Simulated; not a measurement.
# NTh, a composed functional: a self-consistent calculation at fixed positions

Program: an electronic-structure code (development build), plane waves with its own PAW datasets. The cell matches entry 1537719 of the Crystallography Open Database, at 0.998 times its volume per atom.

## Input

Lengths are in Å, energies in eV and positions fractional. Keys for the starting density, mixing and convergence are left out.

```yaml
crystal:
  lattice:
    - [0.0, 2.56994109, 2.56994109]
    - [2.56994109, 0.0, 2.56994109]
    - [2.56994109, 2.56994109, 0.0]
  atoms:
    - { symbol: "N", position: [0.5, 0.5, 0.5] }
    - { symbol: Th, position: [0.0, 0.0, 0.0] }
kpoints:
  mp_grid: { grid: [6, 6, 6], shift: [0.0, 0.0, 0.0] }
magnetization:
  spin_polarized: false
scf:
  occupations: { method: fermi_dirac }
  lower_state_search: "off"
hamiltonian:
  pseudopotentials: { kind: paw }
  xc: { exchange: r2scan, correlation: pbesol }
basis:
  ecutwfc: 500
```

## Result

- Free energy: -13649.9191 eV per cell, -6824.9596 eV per atom (its zero depends on the PAW datasets)
- Energy extrapolated to zero smearing: -13649.9121 eV per cell
- Valence electrons: 17
- k-points at the start of the run: 16
- Spin: not polarised

Electrons near each atom are the smooth valence density's integral over a sphere (radii in Å: N 1.02, Th 1.40). The spheres may overlap, only waves up to 11 Å⁻¹ are summed, and the values aren't ionic charges.

| Atom | Electrons |
|---|---|
| N 1 | 4.93 |
| Th 2 | 8.66 |

Long-wave Fourier components of the smooth valence density, as its integral over the cell times exp(-iG·r), in electrons:

| h k l | d, Å | Re | Im |
|---|---|---|---|
| 0 0 1 | 2.967 | 0.26 | 0.00 |
| 0 1 0 | 2.967 | 0.26 | 0.00 |
| 1 0 0 | 2.967 | 0.26 | 0.00 |
| 1 1 1 | 2.967 | 0.26 | 0.00 |
| 0 1 1 | 2.570 | 5.71 | 0.00 |
| 1 0 1 | 2.570 | 5.71 | 0.00 |
| 1 1 0 | 2.570 | 5.71 | 0.00 |
| 0 1 -1 | 1.817 | 2.19 | 0.00 |
| 1 0 -1 | 1.817 | 2.19 | 0.00 |
| 1 1 2 | 1.817 | 2.19 | 0.00 |
| 1 -1 0 | 1.817 | 2.19 | 0.00 |
| 1 2 1 | 1.817 | 2.19 | 0.00 |
| 2 1 1 | 1.817 | 2.19 | 0.00 |
| 0 1 2 | 1.550 | -1.17 | 0.00 |

This state isn't known to be the ground state.
